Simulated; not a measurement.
# Nb4Hf6Ga6, a composed functional: a self-consistent calculation at fixed positions

Program: an electronic-structure code (development build), plane waves with its own PAW datasets. The cell matches entry 1523236 of the Crystallography Open Database, at 1.011 times its volume per atom.

## Input

Lengths are in Å, energies in eV and positions fractional. Keys for the starting density, mixing and convergence are left out.

```yaml
crystal:
  lattice:
    - [3.954051, 6.848613, 0.0]
    - [-3.954051, 6.848613, 0.0]
    - [0.0, 0.0, 5.467119]
  atoms:
    - { symbol: Nb, position: [0.3333, 0.3334, 0.0] }
    - { symbol: Nb, position: [0.6666, 0.6667, 0.5] }
    - { symbol: Nb, position: [0.6667, 0.6666, 0.0] }
    - { symbol: Nb, position: [0.3334, 0.3333, 0.5] }
    - { symbol: Hf, position: [0.244, 0.756, 0.25] }
    - { symbol: Hf, position: [0.244, 0.0, 0.75] }
    - { symbol: Hf, position: [0.0, 0.244, 0.25] }
    - { symbol: Hf, position: [0.756, 0.244, 0.75] }
    - { symbol: Hf, position: [0.756, 0.0, 0.25] }
    - { symbol: Hf, position: [0.0, 0.756, 0.75] }
    - { symbol: Ga, position: [0.61, 0.39, 0.25] }
    - { symbol: Ga, position: [0.61, 0.0, 0.75] }
    - { symbol: Ga, position: [0.0, 0.61, 0.25] }
    - { symbol: Ga, position: [0.39, 0.61, 0.75] }
    - { symbol: Ga, position: [0.39, 0.0, 0.25] }
    - { symbol: Ga, position: [0.0, 0.39, 0.75] }
kpoints:
  mp_grid: { grid: [3, 3, 4], shift: [0.0, 0.0, 0.0] }
magnetization:
  spin_polarized: false
scf:
  occupations: { method: tetrahedron }
  lower_state_search: "off"
hamiltonian:
  pseudopotentials: { kind: paw }
  xc:
    exchange: { pbe: { weight: 1.0, kappa: 0.561, mu: 0.2358 } }
    correlation: { pbe: { weight: 1.0, beta: 0.0349 } }
basis:
  ecutwfc: 420
```

## Result

- Free energy: -135591.2097 eV per cell, -8474.4506 eV per atom (its zero depends on the PAW datasets)
- Valence electrons: 286
- k-points at the start of the run: 14
- Spin: not polarised

Electrons near each atom are the smooth valence density's integral over a sphere (radii in Å: Nb 1.40, Hf 1.40, Ga 1.40). The spheres may overlap, only waves up to 11 Å⁻¹ are summed, and the values aren't ionic charges.

| Atom | Electrons |
|---|---|
| Nb 1 | 11.36 |
| Nb 2 | 11.36 |
| Nb 3 | 11.36 |
| Nb 4 | 11.36 |
| Hf 5 | 23.96 |
| Hf 6 | 23.96 |
| Hf 7 | 23.96 |
| Hf 8 | 23.96 |
| Hf 9 | 23.96 |
| Hf 10 | 23.96 |
| Ga 11 | 12.48 |
| Ga 12 | 12.48 |
| Ga 13 | 12.48 |
| Ga 14 | 12.48 |
| Ga 15 | 12.48 |
| Ga 16 | 12.48 |

Long-wave Fourier components of the smooth valence density, as its integral over the cell times exp(-iG·r), in electrons:

| h k l | d, Å | Re | Im |
|---|---|---|---|
| 0 1 0 | 6.849 | 15.4 | 0.00 |
| 1 0 0 | 6.849 | 15.4 | 0.00 |
| 1 1 0 | 6.849 | 15.5 | 0.00 |
| 1 -1 0 | 3.954 | -30.4 | 0.00 |
| 1 2 0 | 3.954 | -30.4 | 0.00 |
| 2 1 0 | 3.954 | -30.4 | 0.00 |
| 0 2 0 | 3.424 | -26.3 | 0.00 |
| 2 0 0 | 3.424 | -26.3 | 0.00 |
| 2 2 0 | 3.424 | -26.3 | 0.00 |
| 1 -1 1 | 3.204 | 26.8 | 0.00 |
| 1 -1 -1 | 3.204 | -26.8 | 0.00 |
| 1 2 1 | 3.204 | 26.8 | 0.00 |
| 1 2 -1 | 3.204 | -26.8 | 0.00 |
| 2 1 1 | 3.204 | -26.8 | 0.00 |

This state isn't known to be the ground state.
